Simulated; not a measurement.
# Br3NLi6, PBE: a self-consistent calculation at fixed positions

Program: an electronic-structure code (development build), plane waves with its own PAW datasets. The cell is a known structure type with other elements put in, then strained and with its atoms displaced. It was generated, and needn't be a real material.

## Input

Lengths are in Å, energies in eV and positions fractional. Keys for the starting density, mixing and convergence are left out.

```yaml
crystal:
  lattice:
    - [-0.063662, 4.239891, 4.52817]
    - [4.655248, -0.173125, 4.637633]
    - [4.531926, 4.226032, -0.049803]
  atoms:
    - { symbol: Br, position: [0.996691, 0.989261, 0.003379] }
    - { symbol: Br, position: [0.258358, 0.248254, 0.240278] }
    - { symbol: Br, position: [0.742635, 0.763846, 0.744449] }
    - { symbol: "N", position: [0.493072, 0.5063, 0.497735] }
    - { symbol: Li, position: [0.680753, 0.317884, 0.673221] }
    - { symbol: Li, position: [0.681253, 0.318186, 0.328809] }
    - { symbol: Li, position: [0.317472, 0.682999, 0.318062] }
    - { symbol: Li, position: [0.315524, 0.675418, 0.67996] }
    - { symbol: Li, position: [0.672357, 0.680211, 0.327786] }
    - { symbol: Li, position: [0.319702, 0.329314, 0.680715] }
kpoints:
  mp_grid: { grid: [4, 4, 4], shift: [0.0, 0.5, 0.0] }
magnetization:
  spin_polarized: false
scf:
  occupations: { method: fermi_dirac }
  lower_state_search: "off"
hamiltonian:
  pseudopotentials: { kind: paw }
  xc: pbe
basis:
  ecutwfc: 420
```

## Result

- Free energy: -9968.5037 eV per cell, -996.8504 eV per atom (its zero depends on the PAW datasets)
- Energy extrapolated to zero smearing: -9968.5037 eV per cell
- Valence electrons: 44
- k-points at the start of the run: 32
- Spin: not polarised

Electrons near each atom are the smooth valence density's integral over a sphere (radii in Å: Br 1.40, N 1.02, Li 1.40). The spheres may overlap, only waves up to 11 Å⁻¹ are summed, and the values aren't ionic charges.

| Atom | Electrons |
|---|---|
| Br 1 | 6.09 |
| Br 2 | 6.05 |
| Br 3 | 6.05 |
| N 4 | 5.35 |
| Li 5 | 4.01 |
| Li 6 | 3.63 |
| Li 7 | 4.16 |
| Li 8 | 3.76 |
| Li 9 | 3.75 |
| Li 10 | 3.79 |

Long-wave Fourier components of the smooth valence density, as its integral over the cell times exp(-iG·r), in electrons:

| h k l | d, Å | Re | Im |
|---|---|---|---|
| 0 1 0 | 5.367 | -5.17 | 0.59 |
| 1 0 0 | 5.196 | -6.12 | -0.19 |
| 0 0 1 | 5.175 | -5.73 | -0.12 |
| 1 1 1 | 5.092 | -6.18 | 0.27 |
| 0 1 1 | 4.622 | 6.16 | -0.12 |
| 1 1 0 | 4.605 | 6.19 | 1.03 |
| 1 0 1 | 4.315 | 6.05 | -0.33 |
| 1 2 1 | 3.282 | 13.7 | 0.35 |
| 1 0 -1 | 3.243 | 13.2 | -0.36 |
| 1 -1 0 | 3.221 | 12.8 | 0.62 |
| 0 1 -1 | 3.206 | 12.9 | -0.23 |
| 2 1 1 | 3.095 | 12.3 | 0.52 |
| 1 1 2 | 3.091 | 12.4 | 0.31 |
| 0 2 1 | 2.821 | -1.20 | 0.69 |

This state isn't known to be the ground state.
